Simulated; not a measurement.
# Sb4As2Se4, B3LYP5: a self-consistent calculation at fixed positions

Program: an electronic-structure code (development build), plane waves with its own PAW datasets. The cell is a known structure type with other elements put in, at an estimated volume. It was generated, and needn't be a real material.

## Input

Lengths are in Å, energies in eV and positions fractional. Keys for the starting density, mixing and convergence are left out.

```yaml
crystal:
  lattice:
    - [0.0, 4.007503, 0.0]
    - [5.44085, -2.003751, 0.0]
    - [-0.047738, 2.003751, -11.435038]
  atoms:
    - { symbol: Sb, position: [0.9548, 0.7341, 0.8245] }
    - { symbol: Sb, position: [0.0452, 0.2659, 0.1755] }
    - { symbol: Sb, position: [0.8119, 0.2259, 0.6021] }
    - { symbol: Sb, position: [0.1881, 0.7741, 0.3979] }
    - { symbol: As, position: [0.3942, 0.7728, 0.9844] }
    - { symbol: As, position: [0.6058, 0.2272, 0.0156] }
    - { symbol: Se, position: [0.2114, 0.1852, 0.7624] }
    - { symbol: Se, position: [0.7886, 0.8148, 0.2376] }
    - { symbol: Se, position: [0.5937, 0.779, 0.5916] }
    - { symbol: Se, position: [0.4063, 0.221, 0.4084] }
kpoints:
  mp_grid: { grid: [4, 2, 1], shift: [0, 0, 0] }
magnetization:
  spin_polarized: false
scf:
  occupations: { method: fermi_dirac, width: 0.036 }
hamiltonian:
  pseudopotentials: { kind: paw }
  xc: b3lyp5
basis:
  ecutwfc: 420
```

## Result

The hybrid ran on the mesh above. Its free energy and density were then corrected to a 5×4×2 mesh, by adding the change that a BLYP run showed between the two meshes.

- Free energy: -57600.5718 eV per cell, -5760.0572 eV per atom (its zero depends on the PAW datasets)
- Valence electrons: 154
- k-points at the start of the run: 6
- Spin: not polarised

Electrons near each atom are the smooth valence density's integral over a sphere (radii in Å: Sb 1.40, As 1.40, Se 1.40). The spheres may overlap, only waves up to 11 Å⁻¹ are summed, and the values aren't ionic charges.

| Atom | Electrons |
|---|---|
| Sb 1 | 13.06 |
| Sb 2 | 13.06 |
| Sb 3 | 13.04 |
| Sb 4 | 13.04 |
| As 5 | 13.97 |
| As 6 | 13.97 |
| Se 7 | 15.11 |
| Se 8 | 15.11 |
| Se 9 | 15.15 |
| Se 10 | 15.15 |

Long-wave Fourier components of the smooth valence density, as its integral over the cell times exp(-iG·r), in electrons:

| h k l | d, Å | Re | Im |
|---|---|---|---|
| 0 0 1 | 11.435 | -4.73 | 0.00 |
| 0 0 2 | 5.718 | 1.66 | 0.00 |
| 0 1 0 | 5.441 | 21.1 | 0.00 |
| 0 1 -1 | 4.921 | -4.42 | 0.00 |
| 0 1 1 | 4.905 | -2.92 | 0.00 |
| 0 1 -2 | 3.950 | 12.9 | 0.00 |
| 0 1 2 | 3.933 | -17.8 | 0.00 |
| 0 0 3 | 3.812 | 6.64 | 0.00 |
| 1 0 0 | 3.712 | -4.75 | 0.00 |
| 1 -1 1 | 3.712 | -4.75 | 0.00 |
| 1 0 1 | 3.710 | 3.60 | 0.00 |
| 1 -1 0 | 3.710 | 3.60 | 0.00 |
| 1 0 -1 | 3.374 | 0.95 | 0.00 |
| 1 -1 2 | 3.374 | 0.95 | 0.00 |

This state isn't known to be the ground state.
